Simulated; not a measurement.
# Mn3NiN, a composed functional: a self-consistent calculation at fixed positions

Program: an electronic-structure code (development build), plane waves with its own PAW datasets. The cell is a crystal's, with a point defect. It was generated, and needn't be a real material.

## Input

Lengths are in Å, energies in eV and positions fractional. Keys for the starting density, mixing and convergence are left out.

```yaml
crystal:
  lattice:
    - [3.809497, 0.05088, 0.0896]
    - [0.05088, 3.789493, -0.041181]
    - [0.0896, -0.041181, 3.982006]
  atoms:
    - { symbol: Mn, position: [0.976834, 0.001109, 0.009327], spin: 4.5 }
    - { symbol: Ni, position: [0.998608, 0.512057, 0.50455], spin: -2.0 }
    - { symbol: Mn, position: [0.510174, 0.979538, 0.510596], spin: 4.5 }
    - { symbol: Mn, position: [0.515246, 0.514893, 0.97409], spin: -4.5 }
    - { symbol: "N", position: [0.500425, 0.475503, 0.508148] }
kpoints:
  mp_grid: { grid: [5, 5, 5], shift: [0, 0, 0] }
magnetization:
  spin_polarized: true
scf:
  occupations: { method: fermi_dirac }
hamiltonian:
  pseudopotentials: { kind: paw }
  xc:
    exchange: hjs_pbesol
    correlation: pbesol
    exx: { coeff: 0.187, omega: 0.227 }
basis:
  ecutwfc: 420
```

## Result

- Free energy: -17814.4371 eV per cell, -3562.8874 eV per atom (its zero depends on the PAW datasets)
- Energy extrapolated to zero smearing: -17814.4091 eV per cell
- Valence electrons: 68
- k-points at the start of the run: 63
- Spin: collinear
- Total spin moment of the cell: about 4.2 μB

Electrons near each atom are the smooth valence density's integral over a sphere (radii in Å: Mn 1.40, Ni 1.38, N 1.02). The spheres may overlap, only waves up to 11 Å⁻¹ are summed, and the values aren't ionic charges. The spin moments are the program's own, from other spheres that don't overlap.

| Atom | Electrons | Spin moment, μB |
|---|---|---|
| Mn 1 | 14.27 | 4.03 |
| Ni 2 | 18.31 | 0.23 |
| Mn 3 | 15.15 | 2.92 |
| Mn 4 | 14.89 | -3.08 |
| N 5 | 5.23 | 0.04 |

Long-wave Fourier components of the smooth valence density, as the integral over the cell of the density times exp(-iG·r), in electrons:

| h k l | d, Å | Re | Im |
|---|---|---|---|
| 0 0 1 | 3.978 | -7.48 | 2.70 |
| 1 0 0 | 3.805 | -0.64 | 3.73 |
| 0 1 0 | 3.788 | -7.09 | 3.09 |
| 1 0 1 | 2.816 | -0.24 | -1.01 |
| 0 1 -1 | 2.774 | 6.77 | 1.14 |
| 1 1 0 | 2.722 | -0.51 | 0.24 |
| 0 1 1 | 2.713 | 6.22 | -2.95 |
| 1 0 -1 | 2.688 | -0.15 | 4.14 |
| 1 -1 0 | 2.648 | -0.24 | 1.69 |
| 1 1 1 | 2.265 | 34.2 | -0.92 |
| 1 -1 1 | 2.255 | 33.7 | 1.16 |
| 1 1 -1 | 2.229 | 33.1 | -1.11 |
| 1 -1 -1 | 2.158 | 32.5 | 0.85 |
| 0 0 2 | 1.989 | 34.3 | -0.28 |

This state isn't known to be the ground state.
